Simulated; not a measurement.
# O4Al3, PBE: a self-consistent calculation at fixed positions

Program: an electronic-structure code (development build), plane waves with its own PAW datasets. The cell is a crystal's, with a point defect. It was generated, and needn't be a real material.

## Input

Lengths are in Å, energies in eV and positions fractional. Keys for the starting density, mixing and convergence are left out.

```yaml
crystal:
  lattice:
    - [2.845302, -0.002735, 0.006254]
    - [-1.42502, 2.463465, 0.000967]
    - [0.026782, 0.020245, 12.20922]
  atoms:
    - { symbol: O, position: [0.283714, 0.696806, 0.068567] }
    - { symbol: O, position: [0.547921, 0.282819, 0.574817] }
    - { symbol: O, position: [0.286607, 0.586135, 0.438507] }
    - { symbol: O, position: [0.572765, 0.279899, 0.926856] }
    - { symbol: Al, position: [0.341615, 0.678301, 0.251286] }
    - { symbol: Al, position: [0.719385, 0.375076, 0.756796] }
    - { symbol: Al, position: [0.979848, 0.960902, 0.498211] }
kpoints:
  mp_grid: { grid: [7, 7, 2], shift: [0.0, 0.0, 0.0] }
magnetization:
  spin_polarized: false
scf:
  occupations: { method: cold, width: 0.0255 }
  lower_state_search: "off"
hamiltonian:
  pseudopotentials: { kind: paw }
  xc: pbe
total_charge: -1
basis:
  ecutwfc: 420
```

## Result

- Free energy: -3871.3767 eV per cell, -553.0538 eV per atom (its zero depends on the PAW datasets)
- Energy extrapolated to zero smearing: -3871.3761 eV per cell
- Valence electrons: 34
- k-points at the start of the run: 50
- Spin: not polarised

Electrons near each atom are the smooth valence density's integral over a sphere (radii in Å: O 0.95, Al 1.40). The spheres may overlap, only waves up to 11 Å⁻¹ are summed, and the values aren't ionic charges.

| Atom | Electrons |
|---|---|
| O 1 | 5.24 |
| O 2 | 5.93 |
| O 3 | 6.00 |
| O 4 | 5.29 |
| Al 5 | 2.09 |
| Al 6 | 2.14 |
| Al 7 | 5.14 |

Long-wave Fourier components of the smooth valence density, as its integral over the cell times exp(-iG·r), in electrons:

| h k l | d, Å | Re | Im |
|---|---|---|---|
| 0 0 1 | 12.209 | -2.61 | 0.58 |
| 0 0 2 | 6.104 | 12.5 | -0.20 |
| 0 0 3 | 4.070 | -1.78 | 0.51 |
| 0 0 4 | 3.052 | -1.43 | -0.04 |
| 1 -1 0 | 2.466 | -5.59 | -1.85 |
| 0 1 0 | 2.462 | -5.99 | -1.96 |
| 1 0 0 | 2.462 | -8.62 | -4.64 |
| 0 0 5 | 2.442 | -0.66 | -1.17 |
| 1 -1 1 | 2.418 | 3.12 | -0.25 |
| 1 -1 -1 | 2.416 | -7.83 | -2.54 |
| 1 0 1 | 2.416 | -3.74 | -1.75 |
| 0 1 1 | 2.415 | 7.47 | 2.50 |
| 0 1 -1 | 2.412 | -3.54 | 0.33 |
| 1 0 -1 | 2.410 | 4.54 | 3.19 |

This state isn't known to be the ground state.
